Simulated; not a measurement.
# B4Gd2, PBE: a self-consistent calculation at fixed positions

Program: an electronic-structure code (development build), plane waves with its own PAW datasets. The cell is a known structure type with other elements put in, at an estimated volume. It was generated, and needn't be a real material.

## Input

Lengths are in Å, energies in eV and positions fractional. Keys for the starting density, mixing and convergence are left out.

```yaml
crystal:
  lattice:
    - [3.24531581, 0.0, 0.0]
    - [-1.6226579, 2.81052702, 0.0]
    - [0.0, 0.0, 8.2719271]
  atoms:
    - { symbol: B, position: [0.3333, 0.6667, 0.25] }
    - { symbol: B, position: [0.3333, 0.6667, 0.75] }
    - { symbol: B, position: [0.6666, 0.3333, 0.25] }
    - { symbol: B, position: [0.6666, 0.3333, 0.75] }
    - { symbol: Gd, position: [0.0, 0.0, 0.0], spin: 7, spin_axis: [1.0, 0.0, 0.0] }
    - { symbol: Gd, position: [0.0, 0.0, 0.5], spin: 7, spin_axis: [-0.5, 0.86602, 0.0] }
kpoints:
  mp_grid: { grid: [6, 6, 2], shift: [0.0, 0.0, 0.5] }
magnetization:
  noncollinear: true
  spin_orbit: false
scf:
  occupations: { method: gaussian, width: 0.0562 }
hamiltonian:
  pseudopotentials: { kind: paw }
  xc: pbe
basis:
  ecutwfc: 420
```

## Result

- Free energy: -19290.8162 eV per cell, -3215.1360 eV per atom (its zero depends on the PAW datasets)
- Energy extrapolated to zero smearing: -19290.8125 eV per cell
- Valence electrons: 48
- k-points at the start of the run: 13
- Spin: spinor wavefunctions
- Total spin moment of the cell: about (7.4, 12.8, 0.0) μB

Electrons near each atom are the smooth valence density's integral over a sphere (radii in Å: B 1.15, Gd 1.40). The spheres may overlap, only waves up to 11 Å⁻¹ are summed, and the values aren't ionic charges. The spin moments are the program's own, under a smooth weight round each atom that overlaps its neighbours', so an atom can show some of a neighbour's spin and they needn't add up to the total.

| Atom | Electrons | Spin moment (x, y, z), μB |
|---|---|---|
| B 1 | 2.96 | 0.03, 0.05, 0.00 |
| B 2 | 2.96 | 0.03, 0.05, 0.00 |
| B 3 | 2.96 | 0.03, 0.05, 0.00 |
| B 4 | 2.96 | 0.03, 0.05, 0.00 |
| Gd 5 | 15.93 | 3.66, 5.72, 0.00 |
| Gd 6 | 15.93 | 3.12, 6.03, 0.00 |

Long-wave Fourier components of the smooth valence density, as its integral over the cell times exp(-iG·r), in electrons:

| h k l | d, Å | Re | Im |
|---|---|---|---|
| 0 0 2 | 4.136 | 18.0 | 0.00 |
| 0 1 0 | 2.811 | 17.1 | 0.00 |
| 1 0 0 | 2.811 | 17.1 | 0.00 |
| 1 -1 0 | 2.811 | 17.1 | 0.00 |
| 0 1 2 | 2.325 | 17.6 | 0.00 |
| 0 1 -2 | 2.325 | 17.6 | 0.00 |
| 1 -1 2 | 2.325 | 17.6 | 0.00 |
| 1 -1 -2 | 2.325 | 17.6 | 0.00 |
| 1 0 2 | 2.325 | 17.6 | 0.00 |
| 1 0 -2 | 2.325 | 17.6 | 0.00 |
| 0 0 4 | 2.068 | 15.6 | 0.00 |
| 0 1 4 | 1.666 | 8.97 | 0.00 |
| 0 1 -4 | 1.666 | 8.97 | 0.00 |
| 1 0 4 | 1.666 | 8.97 | 0.00 |

This state isn't known to be the ground state.
